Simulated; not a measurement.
# HGeSrGa, PBE: a self-consistent calculation at fixed positions

Program: an electronic-structure code (development build), plane waves with its own PAW datasets. The cell is strained, with displaced atoms. It was generated, and needn't be a real material.

## Input

Lengths are in Å, energies in eV and positions fractional. Keys for the starting density, mixing and convergence are left out.

```yaml
crystal:
  lattice:
    - [2.162003, 3.633269, 0.086345]
    - [-2.02682, 3.555221, 0.067033]
    - [0.022813, 0.104606, 5.007586]
  atoms:
    - { symbol: H, position: [0.683537, 0.669557, 0.921724] }
    - { symbol: Ge, position: [0.371189, 0.263895, 0.433015] }
    - { symbol: Sr, position: [0.970485, 0.034198, 0.024798] }
    - { symbol: Ga, position: [0.698178, 0.680659, 0.545289] }
kpoints:
  mp_grid: { grid: [5, 5, 4], shift: [0.0, 0.0, 0.0] }
magnetization:
  spin_polarized: false
scf:
  occupations: { method: gaussian, width: 0.1331 }
  lower_state_search: "off"
hamiltonian:
  pseudopotentials: { kind: paw }
  xc: pbe
basis:
  ecutwfc: 420
```

## Result

- Free energy: -11639.1076 eV per cell, -2909.7769 eV per atom (its zero depends on the PAW datasets)
- Energy extrapolated to zero smearing: -11639.1055 eV per cell
- Valence electrons: 38
- k-points at the start of the run: 51
- Spin: not polarised

Electrons near each atom are the smooth valence density's integral over a sphere (radii in Å: H 0.66, Ge 1.40, Sr 1.40, Ga 1.40). The spheres may overlap, only waves up to 11 Å⁻¹ are summed, and the values aren't ionic charges.

| Atom | Electrons |
|---|---|
| H 1 | 0.67 |
| Ge 2 | 13.25 |
| Sr 3 | 8.09 |
| Ga 4 | 12.32 |

Long-wave Fourier components of the smooth valence density, as its integral over the cell times exp(-iG·r), in electrons:

| h k l | d, Å | Re | Im |
|---|---|---|---|
| 0 0 1 | 5.004 | -13.8 | -2.52 |
| 1 0 0 | 3.676 | -5.44 | 3.47 |
| 1 1 0 | 3.590 | -9.18 | 0.39 |
| 0 1 0 | 3.559 | -0.11 | -2.18 |
| 1 0 1 | 3.004 | 7.66 | 0.71 |
| 1 1 1 | 2.977 | 21.2 | -1.42 |
| 1 0 -1 | 2.923 | 18.3 | -1.54 |
| 0 1 1 | 2.920 | 1.74 | -1.03 |
| 0 1 -1 | 2.882 | 14.8 | 2.05 |
| 1 1 -1 | 2.861 | 10.9 | -1.11 |
| 0 0 2 | 2.502 | 16.4 | 1.43 |
| 2 1 0 | 2.112 | 17.1 | -3.39 |
| 1 0 2 | 2.096 | 4.41 | -0.72 |
| 1 1 2 | 2.094 | -11.9 | -2.73 |

This state isn't known to be the ground state.
